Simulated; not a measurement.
# Mn8Ti3Nb, a composed functional: a self-consistent calculation at fixed positions

Program: an electronic-structure code (development build), plane waves with its own PAW datasets. The cell is a crystal's, with a point defect. It was generated, and needn't be a real material.

## Input

Lengths are in Å, energies in eV and positions fractional. Keys for the starting density, mixing and convergence are left out.

```yaml
crystal:
  lattice:
    - [2.45144, 4.240779, 0.000961]
    - [-2.447981, 4.238782, 0.004488]
    - [-0.005793, 0.005167, 8.068124]
  atoms:
    - { symbol: Mn, position: [0.000164, 0.008292, 0.006817] }
    - { symbol: Mn, position: [0.963214, 0.036638, 0.512496] }
    - { symbol: Mn, position: [0.83114, 0.840223, 0.255139] }
    - { symbol: Mn, position: [0.161016, 0.643459, 0.734537] }
    - { symbol: Mn, position: [0.362236, 0.83758, 0.242186] }
    - { symbol: Mn, position: [0.188038, 0.149609, 0.744559] }
    - { symbol: Mn, position: [0.822462, 0.373372, 0.262774] }
    - { symbol: Mn, position: [0.664657, 0.141817, 0.739307] }
    - { symbol: Ti, position: [0.329905, 0.329444, 0.06054] }
    - { symbol: Ti, position: [0.645836, 0.67094, 0.564487] }
    - { symbol: Nb, position: [0.354835, 0.34579, 0.416384] }
    - { symbol: Ti, position: [0.629554, 0.704612, 0.961645] }
kpoints:
  mp_grid: { grid: [4, 4, 3], shift: [0.0, 0.0, 0.0] }
magnetization:
  spin_polarized: false
scf:
  occupations: { method: fermi_dirac }
  lower_state_search: "off"
hamiltonian:
  pseudopotentials: { kind: paw }
  xc: { exchange: { rpbe: 0.88, b88: 0.12 }, correlation: lyp }
basis:
  ecutwfc: 420
```

## Result

- Free energy: -43308.1737 eV per cell, -3609.0145 eV per atom (its zero depends on the PAW datasets)
- Energy extrapolated to zero smearing: -43307.8660 eV per cell
- Valence electrons: 169
- k-points at the start of the run: 26
- Spin: not polarised

Electrons near each atom are the smooth valence density's integral over a sphere (radii in Å: Mn 1.40, Ti 1.40, Nb 1.40). The spheres may overlap, only waves up to 11 Å⁻¹ are summed, and the values aren't ionic charges.

| Atom | Electrons |
|---|---|
| Mn 1 | 14.77 |
| Mn 2 | 15.02 |
| Mn 3 | 15.04 |
| Mn 4 | 14.84 |
| Mn 5 | 15.07 |
| Mn 6 | 14.94 |
| Mn 7 | 15.05 |
| Mn 8 | 15.00 |
| Ti 9 | 10.87 |
| Ti 10 | 10.91 |
| Nb 11 | 11.37 |
| Ti 12 | 10.91 |

Long-wave Fourier components of the smooth valence density, as its integral over the cell times exp(-iG·r), in electrons:

| h k l | d, Å | Re | Im |
|---|---|---|---|
| 0 0 1 | 8.068 | -2.99 | -2.54 |
| 1 0 0 | 4.244 | 10.9 | 2.63 |
| 0 1 0 | 4.241 | 19.7 | -0.01 |
| 1 1 0 | 4.240 | 12.7 | -0.27 |
| 0 0 2 | 4.034 | -23.2 | -6.98 |
| 1 0 -1 | 3.757 | -13.4 | -7.56 |
| 0 1 1 | 3.757 | 12.8 | 8.01 |
| 1 1 1 | 3.755 | -15.9 | -1.47 |
| 1 0 1 | 3.755 | 10.8 | -2.61 |
| 1 1 -1 | 3.751 | 8.96 | -3.26 |
| 0 1 -1 | 3.751 | -7.19 | -1.88 |
| 0 1 2 | 2.926 | 4.54 | -4.73 |
| 1 0 -2 | 2.925 | 3.16 | 4.34 |
| 1 1 2 | 2.924 | 7.54 | -5.10 |

This state isn't known to be the ground state.
